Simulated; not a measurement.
# Ba2Si4, PBE: a self-consistent calculation at fixed positions

Program: an electronic-structure code (development build), plane waves with its own PAW datasets. The cell is a known structure type with other elements put in, then strained and with its atoms displaced. It was generated, and needn't be a real material.

## Input

Lengths are in Å, energies in eV and positions fractional. Keys for the starting density, mixing and convergence are left out.

```yaml
crystal:
  lattice:
    - [4.746721, -0.034694, -0.015974]
    - [-0.029198, 4.152993, 0.030902]
    - [-1.760723, 0.078199, 8.460268]
  atoms:
    - { symbol: Ba, position: [0.490874, 0.259234, 0.275542] }
    - { symbol: Ba, position: [0.595902, 0.730259, 0.733943] }
    - { symbol: Si, position: [0.797808, 0.258033, 0.033221] }
    - { symbol: Si, position: [0.172927, 0.697743, 0.99423] }
    - { symbol: Si, position: [0.045832, 0.295595, 0.616808] }
    - { symbol: Si, position: [0.006036, 0.765566, 0.40436] }
kpoints:
  mp_grid: { grid: [4, 4, 2], shift: [0.5, 0.0, 0.0] }
magnetization:
  spin_polarized: false
scf:
  occupations: { method: fermi_dirac }
  lower_state_search: "off"
hamiltonian:
  pseudopotentials: { kind: paw }
  xc: pbe
basis:
  ecutwfc: 420
```

## Result

- Free energy: -14440.5321 eV per cell, -2406.7554 eV per atom (its zero depends on the PAW datasets)
- Energy extrapolated to zero smearing: -14440.4343 eV per cell
- Valence electrons: 36
- k-points at the start of the run: 16
- Spin: not polarised

Electrons near each atom are the smooth valence density's integral over a sphere (radii in Å: Ba 1.40, Si 1.40). The spheres may overlap, only waves up to 11 Å⁻¹ are summed, and the values aren't ionic charges.

| Atom | Electrons |
|---|---|
| Ba 1 | 7.48 |
| Ba 2 | 7.44 |
| Si 3 | 3.02 |
| Si 4 | 2.93 |
| Si 5 | 3.01 |
| Si 6 | 2.99 |

Long-wave Fourier components of the smooth valence density, as its integral over the cell times exp(-iG·r), in electrons:

| h k l | d, Å | Re | Im |
|---|---|---|---|
| 0 0 1 | 8.454 | -0.81 | -0.17 |
| 1 0 0 | 4.644 | -4.61 | 2.53 |
| 1 0 -1 | 4.480 | 2.35 | -0.66 |
| 0 0 2 | 4.227 | -5.65 | -0.21 |
| 0 1 0 | 4.152 | -2.15 | -0.11 |
| 1 0 1 | 3.755 | -2.51 | 1.19 |
| 0 1 1 | 3.749 | -8.14 | -0.75 |
| 0 1 -1 | 3.705 | 7.40 | 0.77 |
| 1 0 -2 | 3.508 | 8.61 | -1.44 |
| 1 -1 0 | 3.112 | 0.70 | -0.78 |
| 1 1 0 | 3.079 | -0.39 | 1.01 |
| 1 -1 -1 | 3.074 | 5.01 | -1.62 |
| 1 1 -1 | 3.018 | -5.51 | 2.20 |
| 0 1 2 | 2.985 | -0.44 | 0.65 |

This state isn't known to be the ground state.
